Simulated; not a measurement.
# V2P8, a composed functional: a self-consistent calculation at fixed positions

Program: an electronic-structure code (development build), plane waves with its own PAW datasets. The cell is a known structure type with other elements put in, at an estimated volume. It was generated, and needn't be a real material.

## Input

Lengths are in Å, energies in eV and positions fractional. Keys for the starting density, mixing and convergence are left out.

```yaml
crystal:
  lattice:
    - [5.232275, 0.0, 0.0]
    - [2.616138, -5.484878, 0.0]
    - [2.02035, 0.0, -5.363688]
  atoms:
    - { symbol: V, position: [0.06241, 0.87518, 0.75] }
    - { symbol: V, position: [0.93759, 0.12482, 0.25] }
    - { symbol: P, position: [0.36236, 0.82282, 0.32203] }
    - { symbol: P, position: [0.81482, 0.82282, 0.17797] }
    - { symbol: P, position: [0.63764, 0.17718, 0.67797] }
    - { symbol: P, position: [0.18518, 0.17718, 0.82203] }
    - { symbol: P, position: [0.49503, 0.5577, 0.81004] }
    - { symbol: P, position: [0.94727, 0.5577, 0.68996] }
    - { symbol: P, position: [0.50497, 0.4423, 0.18996] }
    - { symbol: P, position: [0.05273, 0.4423, 0.31004] }
kpoints:
  mp_grid: { grid: [4, 4, 4], shift: [0.0, 0.5, 0.5] }
magnetization:
  spin_polarized: false
scf:
  occupations: { method: fermi_dirac }
  lower_state_search: "off"
hamiltonian:
  pseudopotentials: { kind: paw }
  xc: { exchange: r2scan, correlation: pbe }
basis:
  ecutwfc: 500
```

## Result

- Free energy: -11911.6180 eV per cell, -1191.1618 eV per atom (its zero depends on the PAW datasets)
- Energy extrapolated to zero smearing: -11911.5559 eV per cell
- Valence electrons: 66
- k-points at the start of the run: 20
- Spin: not polarised

Electrons near each atom are the smooth valence density's integral over a sphere (radii in Å: V 1.40, P 1.39). The spheres may overlap, only waves up to 11 Å⁻¹ are summed, and the values aren't ionic charges.

| Atom | Electrons |
|---|---|
| V 1 | 12.75 |
| V 2 | 12.75 |
| P 3 | 4.92 |
| P 4 | 4.92 |
| P 5 | 4.92 |
| P 6 | 4.92 |
| P 7 | 4.99 |
| P 8 | 4.99 |
| P 9 | 4.99 |
| P 10 | 4.99 |

Long-wave Fourier components of the smooth valence density, as its integral over the cell times exp(-iG·r), in electrons:

| h k l | d, Å | Re | Im |
|---|---|---|---|
| 0 1 0 | 5.485 | 8.85 | 0.00 |
| 1 0 0 | 4.471 | 17.5 | 0.00 |
| 1 1 0 | 4.471 | 17.5 | 0.00 |
| 1 0 1 | 4.155 | 5.54 | 0.00 |
| 1 1 1 | 4.155 | -5.54 | 0.00 |
| 0 1 1 | 3.835 | -8.77 | 0.00 |
| 0 1 -1 | 3.835 | 8.77 | 0.00 |
| 1 0 -1 | 2.993 | -6.82 | 0.00 |
| 1 1 -1 | 2.993 | 6.82 | 0.00 |
| 1 2 0 | 2.930 | 6.75 | 0.00 |
| 1 -1 0 | 2.930 | 6.75 | 0.00 |
| 1 2 1 | 2.835 | -20.9 | 0.00 |
| 1 -1 1 | 2.835 | 20.9 | 0.00 |
| 0 2 0 | 2.742 | 0.69 | 0.00 |

This state isn't known to be the ground state.
